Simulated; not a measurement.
# Ba2Sb4, PBE: a self-consistent calculation at fixed positions

Program: an electronic-structure code (development build), plane waves with its own PAW datasets. The cell matches entry 8100903 of the Crystallography Open Database, at 1.036 times its volume per atom.

## Input

Lengths are in Å, energies in eV and positions fractional. Keys for the starting density, mixing and convergence are left out.

```yaml
crystal:
  lattice:
    - [5.237043, 0.0, 0.0]
    - [0.0, 4.407453, 0.0]
    - [-1.911144, 0.0, 9.347634]
  atoms:
    - { symbol: Ba, position: [0.41978, 0.25, 0.2847] }
    - { symbol: Ba, position: [0.58022, 0.75, 0.7153] }
    - { symbol: Sb, position: [0.82881, 0.25, 0.02234] }
    - { symbol: Sb, position: [0.17119, 0.75, 0.97766] }
    - { symbol: Sb, position: [0.0391, 0.25, 0.6047] }
    - { symbol: Sb, position: [0.9609, 0.75, 0.3953] }
kpoints:
  mp_grid: { grid: [4, 4, 2], shift: [0.5, 0.5, 0.5] }
magnetization:
  spin_polarized: false
scf:
  occupations: { method: fermi_dirac }
  lower_state_search: "off"
hamiltonian:
  pseudopotentials: { kind: paw }
  xc: pbe
basis:
  ecutwfc: 420
```

## Result

- Free energy: -37841.4682 eV per cell, -6306.9114 eV per atom (its zero depends on the PAW datasets)
- Energy extrapolated to zero smearing: -37841.4538 eV per cell
- Valence electrons: 80
- k-points at the start of the run: 8
- Spin: not polarised

Electrons near each atom are the smooth valence density's integral over a sphere (radii in Å: Ba 1.40, Sb 1.40). The spheres may overlap, only waves up to 11 Å⁻¹ are summed, and the values aren't ionic charges.

| Atom | Electrons |
|---|---|
| Ba 1 | 7.37 |
| Ba 2 | 7.37 |
| Sb 3 | 13.06 |
| Sb 4 | 13.06 |
| Sb 5 | 13.09 |
| Sb 6 | 13.09 |

Long-wave Fourier components of the smooth valence density, as its integral over the cell times exp(-iG·r), in electrons:

| h k l | d, Å | Re | Im |
|---|---|---|---|
| 0 0 1 | 9.348 | 1.84 | 0.00 |
| 1 0 0 | 5.131 | 23.8 | 0.00 |
| 1 0 -1 | 4.934 | -5.25 | 0.00 |
| 0 0 2 | 4.674 | 17.3 | 0.00 |
| 1 0 1 | 4.160 | -3.63 | 0.00 |
| 0 1 1 | 3.986 | 0.28 | 0.00 |
| 0 1 -1 | 3.986 | -0.28 | 0.00 |
| 1 0 -2 | 3.862 | 20.5 | 0.00 |
| 1 1 0 | 3.343 | 8.48 | 0.00 |
| 1 -1 0 | 3.343 | -8.48 | 0.00 |
| 1 1 -1 | 3.287 | 4.44 | 0.00 |
| 1 -1 -1 | 3.287 | -4.44 | 0.00 |
| 0 1 2 | 3.207 | -20.2 | 0.00 |
| 0 1 -2 | 3.207 | 20.2 | 0.00 |

This state isn't known to be the ground state.
